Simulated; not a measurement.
# Pd4Os2, PBE: a self-consistent calculation at fixed positions

Program: an electronic-structure code (development build), plane waves with its own PAW datasets. The cell is a known structure type with other elements put in, at an estimated volume. It was generated, and needn't be a real material.

## Input

Lengths are in Å, energies in eV and positions fractional. Keys for the starting density, mixing and convergence are left out.

```yaml
crystal:
  lattice:
    - [0.0, 3.477087, 3.477087]
    - [3.477087, 0.0, 3.477087]
    - [3.477087, 3.477087, 0.0]
  atoms:
    - { symbol: Pd, position: [0.5, 0.5, 0.5] }
    - { symbol: Pd, position: [0.0, 0.5, 0.5] }
    - { symbol: Pd, position: [0.5, 0.5, 0.0] }
    - { symbol: Pd, position: [0.5, 0.0, 0.5] }
    - { symbol: Os, position: [0.125, 0.125, 0.125] }
    - { symbol: Os, position: [0.875, 0.875, 0.875] }
kpoints:
  mp_grid: { grid: [5, 5, 5], shift: [0.0, 0.0, 0.0] }
magnetization:
  spin_polarized: false
scf:
  occupations: { method: methfessel_paxton, width: 0.0753 }
  lower_state_search: "off"
hamiltonian:
  pseudopotentials: { kind: paw }
  xc: pbe
basis:
  ecutwfc: 420
```

## Result

- Free energy: -50654.9895 eV per cell, -8442.4982 eV per atom (its zero depends on the PAW datasets)
- Energy extrapolated to zero smearing: -50654.9890 eV per cell
- Valence electrons: 104
- k-points at the start of the run: 10
- Spin: not polarised

Electrons near each atom are the smooth valence density's integral over a sphere (radii in Å: Pd 1.40, Os 1.40). The spheres may overlap, only waves up to 11 Å⁻¹ are summed, and the values aren't ionic charges.

| Atom | Electrons |
|---|---|
| Pd 1 | 17.92 |
| Pd 2 | 17.92 |
| Pd 3 | 17.92 |
| Pd 4 | 17.92 |
| Os 5 | 14.56 |
| Os 6 | 14.56 |

Long-wave Fourier components of the smooth valence density, as its integral over the cell times exp(-iG·r), in electrons:

| h k l | d, Å | Re | Im |
|---|---|---|---|
| 0 0 1 | 4.015 | -11.7 | 0.00 |
| 0 1 0 | 4.015 | -11.7 | 0.00 |
| 1 0 0 | 4.015 | -11.7 | 0.00 |
| 1 1 1 | 4.015 | 11.7 | 0.00 |
| 0 1 -1 | 2.459 | 14.1 | 0.00 |
| 1 0 -1 | 2.459 | 14.1 | 0.00 |
| 1 1 2 | 2.459 | -14.1 | 0.00 |
| 1 2 1 | 2.459 | -14.1 | 0.00 |
| 1 -1 0 | 2.459 | 14.1 | 0.00 |
| 2 1 1 | 2.459 | -14.1 | 0.00 |
| 0 1 2 | 2.097 | -23.6 | 0.00 |
| 0 2 1 | 2.097 | -23.6 | 0.00 |
| 1 0 2 | 2.097 | -23.6 | 0.00 |
| 1 1 -1 | 2.097 | 23.6 | 0.00 |

This state isn't known to be the ground state.
